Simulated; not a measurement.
# Cd6Sr10, a composed functional: a self-consistent calculation at fixed positions

Program: an electronic-structure code (development build), plane waves with its own PAW datasets. The cell matches entry 1527309 of the Crystallography Open Database, at 1.045 times its volume per atom.

## Input

Lengths are in Å, energies in eV and positions fractional. Keys for the starting density, mixing and convergence are left out.

```yaml
crystal:
  lattice:
    - [-4.4230096, 4.4230096, 8.42335464]
    - [4.4230096, -4.4230096, 8.42335464]
    - [4.4230096, 4.4230096, -8.42335464]
  atoms:
    - { symbol: Cd, position: [0.25, 0.25, 0.0] }
    - { symbol: Cd, position: [0.75, 0.75, 0.0] }
    - { symbol: Sr, position: [0.0, 0.0, 0.0] }
    - { symbol: Sr, position: [0.5, 0.5, 0.0] }
    - { symbol: Sr, position: [0.8161, 0.3161, 0.8378] }
    - { symbol: Sr, position: [0.3161, 0.4783, 0.5] }
    - { symbol: Sr, position: [0.4783, 0.9783, 0.1622] }
    - { symbol: Sr, position: [0.9783, 0.8161, 0.5] }
    - { symbol: Sr, position: [0.6839, 0.5217, 0.5] }
    - { symbol: Sr, position: [0.1839, 0.6839, 0.1622] }
    - { symbol: Sr, position: [0.0217, 0.1839, 0.5] }
    - { symbol: Sr, position: [0.5217, 0.0217, 0.8378] }
    - { symbol: Cd, position: [0.879, 0.379, 0.258] }
    - { symbol: Cd, position: [0.379, 0.121, 0.5] }
    - { symbol: Cd, position: [0.121, 0.621, 0.742] }
    - { symbol: Cd, position: [0.621, 0.879, 0.5] }
kpoints:
  mp_grid: { grid: [3, 3, 3], shift: [0.5, 0.5, 0.5] }
magnetization:
  spin_polarized: false
scf:
  occupations: { method: methfessel_paxton, width: 0.0267 }
  lower_state_search: "off"
hamiltonian:
  pseudopotentials: { kind: paw }
  xc:
    exchange: { pbe: { weight: 1.0, kappa: 0.61, mu: 0.2335 } }
    correlation: lda
basis:
  ecutwfc: 420
```

## Result

- Free energy: -85803.1042 eV per cell, -5362.6940 eV per atom (its zero depends on the PAW datasets)
- Energy extrapolated to zero smearing: -85803.1044 eV per cell
- Valence electrons: 220
- k-points at the start of the run: 6
- Spin: not polarised

Electrons near each atom are the smooth valence density's integral over a sphere (radii in Å: Cd 1.40, Sr 1.40). The spheres may overlap, only waves up to 11 Å⁻¹ are summed, and the values aren't ionic charges.

| Atom | Electrons |
|---|---|
| Cd 1 | 18.71 |
| Cd 2 | 18.71 |
| Sr 3 | 8.01 |
| Sr 4 | 8.01 |
| Sr 5 | 7.97 |
| Sr 6 | 7.97 |
| Sr 7 | 7.97 |
| Sr 8 | 7.97 |
| Sr 9 | 7.97 |
| Sr 10 | 7.97 |
| Sr 11 | 7.97 |
| Sr 12 | 7.97 |
| Cd 13 | 18.77 |
| Cd 14 | 18.77 |
| Cd 15 | 18.77 |
| Cd 16 | 18.77 |

Long-wave Fourier components of the smooth valence density, as its integral over the cell times exp(-iG·r), in electrons:

| h k l | d, Å | Re | Im |
|---|---|---|---|
| 1 1 -1 | 8.423 | 36.1 | 0.00 |
| 0 0 1 | 6.255 | -1.03 | 0.00 |
| 1 -1 0 | 6.255 | -1.03 | 0.00 |
| 0 2 -1 | 5.022 | -52.6 | 0.00 |
| 1 1 0 | 5.022 | -52.6 | 0.00 |
| 1 1 -2 | 5.022 | -52.6 | 0.00 |
| 2 0 -1 | 5.022 | -52.6 | 0.00 |
| 1 -1 1 | 4.423 | 21.8 | 0.00 |
| 1 -1 -1 | 4.423 | 21.8 | 0.00 |
| 2 2 -2 | 4.212 | 66.8 | 0.00 |
| 0 2 0 | 3.916 | -9.59 | 0.00 |
| 0 2 -2 | 3.916 | -9.59 | 0.00 |
| 2 0 0 | 3.916 | -9.59 | 0.00 |
| 2 0 -2 | 3.916 | -9.59 | 0.00 |

This state isn't known to be the ground state.
